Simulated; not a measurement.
# FeS2, r2SCAN: a self-consistent calculation at fixed positions

Program: an electronic-structure code (development build), plane waves with its own PAW datasets. The system is an isolated atom, molecule or cluster in a periodic box.

## Input

Lengths are in Å, energies in eV and positions fractional. Keys for the starting density, mixing and convergence are left out.

```yaml
crystal:
  lattice:
    - [13.129488, 0.0, 0.0]
    - [0.0, 14.626849, 0.0]
    - [0.0, 0.0, 11.092811]
  atoms:
    - { symbol: Fe, position: [0.499108158, 0.497036037, 0.499060992] }
    - { symbol: S, position: [0.420388963, 0.377353434, 0.502426237] }
    - { symbol: S, position: [0.579611037, 0.622646566, 0.497573763] }
kpoints:
  mp_grid: { grid: [1, 1, 1], shift: [0.0, 0.0, 0.0] }
magnetization:
  spin_polarized: false
scf:
  occupations: { method: cold, width: 0.0207 }
  lower_state_search: "off"
hamiltonian:
  pseudopotentials: { kind: paw }
  xc: r2scan
basis:
  ecutwfc: 500
```

## Result

- Free energy: -6291.8605 eV per cell, -2097.2868 eV per atom (its zero depends on the PAW datasets)
- Energy extrapolated to zero smearing: -6291.8560 eV per cell
- Valence electrons: 28
- k-points at the start of the run: 1
- Spin: not polarised

Electrons near each atom are the smooth valence density's integral over a sphere (radii in Å: Fe 1.40, S 1.32). The spheres may overlap, only waves up to 11 Å⁻¹ are summed, and the values aren't ionic charges.

| Atom | Electrons |
|---|---|
| Fe 1 | 15.61 |
| S 2 | 5.21 |
| S 3 | 5.12 |

Long-wave Fourier components of the smooth valence density, as its integral over the cell times exp(-iG·r), in electrons:

| h k l | d, Å | Re | Im |
|---|---|---|---|
| 0 1 0 | 14.627 | -23.9 | -0.27 |
| 1 0 0 | 13.130 | -25.7 | -0.08 |
| 0 0 1 | 11.093 | -26.8 | -0.09 |
| 1 1 0 | 9.771 | 18.5 | 0.35 |
| 1 -1 0 | 9.771 | 26.0 | -0.19 |
| 0 1 1 | 8.838 | 23.1 | 0.35 |
| 0 1 -1 | 8.838 | 22.9 | 0.18 |
| 1 0 1 | 8.473 | 24.7 | 0.16 |
| 1 0 -1 | 8.473 | 24.5 | -0.01 |
| 1 1 1 | 7.332 | -18.0 | -0.43 |
| 1 1 -1 | 7.332 | -17.7 | -0.26 |
| 1 -1 1 | 7.332 | -24.9 | 0.10 |
| 1 -1 -1 | 7.332 | -25.0 | 0.27 |
| 0 2 0 | 7.313 | 15.1 | 0.53 |

This state isn't known to be the ground state.
